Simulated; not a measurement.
# Zn4P4Yb, PBE: a self-consistent calculation at fixed positions

Program: an electronic-structure code (development build), plane waves with its own PAW datasets. The cell is a crystal's, with a point defect. It was generated, and needn't be a real material.

## Input

Lengths are in Å, energies in eV and positions fractional. Keys for the starting density, mixing and convergence are left out.

```yaml
crystal:
  lattice:
    - [6.032098, 3.374199, -0.10762]
    - [-2.033113, 3.413021, -0.011717]
    - [1.919348, 3.324725, 6.64268]
  atoms:
    - { symbol: Zn, position: [0.331859, 0.680311, 0.625786] }
    - { symbol: Zn, position: [0.868853, 0.228472, 0.597493] }
    - { symbol: Zn, position: [0.171707, 0.829255, 0.354068] }
    - { symbol: Zn, position: [0.645132, 0.293508, 0.372745] }
    - { symbol: P, position: [0.056858, 0.387328, 0.258182] }
    - { symbol: P, position: [0.551126, 0.89659, 0.26321] }
    - { symbol: P, position: [0.463379, 0.154457, 0.739708] }
    - { symbol: P, position: [0.958175, 0.638837, 0.732715] }
    - { symbol: Yb, position: [0.026488, 0.013765, 0.979026] }
kpoints:
  mp_grid: { grid: [3, 5, 3], shift: [0.0, 0.0, 0.0] }
magnetization:
  spin_polarized: false
scf:
  occupations: { method: fermi_dirac }
  lower_state_search: "off"
hamiltonian:
  pseudopotentials: { kind: paw }
  xc: pbe
basis:
  ecutwfc: 420
```

## Result

- Free energy: -30096.6280 eV per cell, -3344.0698 eV per atom (its zero depends on the PAW datasets)
- Energy extrapolated to zero smearing: -30096.5192 eV per cell
- Valence electrons: 92
- k-points at the start of the run: 23
- Spin: not polarised

Electrons near each atom are the smooth valence density's integral over a sphere (radii in Å: Zn 1.40, P 1.39, Yb 1.40). The spheres may overlap, only waves up to 11 Å⁻¹ are summed, and the values aren't ionic charges.

| Atom | Electrons |
|---|---|
| Zn 1 | 11.49 |
| Zn 2 | 11.50 |
| Zn 3 | 11.49 |
| Zn 4 | 11.53 |
| P 5 | 4.68 |
| P 6 | 4.61 |
| P 7 | 4.46 |
| P 8 | 4.63 |
| Yb 9 | 21.99 |

Long-wave Fourier components of the smooth valence density, as its integral over the cell times exp(-iG·r), in electrons:

| h k l | d, Å | Re | Im |
|---|---|---|---|
| 0 0 1 | 6.700 | -10.7 | 0.39 |
| 1 0 0 | 6.219 | 21.5 | -6.04 |
| 1 0 1 | 6.063 | 20.9 | 0.29 |
| 0 1 0 | 3.814 | 17.5 | -3.46 |
| 1 0 -1 | 3.805 | 16.5 | -6.52 |
| 0 1 1 | 3.801 | 18.6 | -0.52 |
| 1 0 2 | 3.698 | 18.2 | 2.95 |
| 1 -1 0 | 3.484 | -8.07 | -2.21 |
| 2 0 1 | 3.453 | -2.85 | -3.36 |
| 1 1 1 | 3.403 | -4.02 | -1.64 |
| 0 0 2 | 3.350 | 8.41 | 4.63 |
| 2 0 0 | 3.109 | 10.3 | -5.65 |
| 1 -1 -1 | 3.104 | 43.6 | -5.89 |
| 1 -1 1 | 3.079 | 18.7 | 1.03 |

This state isn't known to be the ground state.
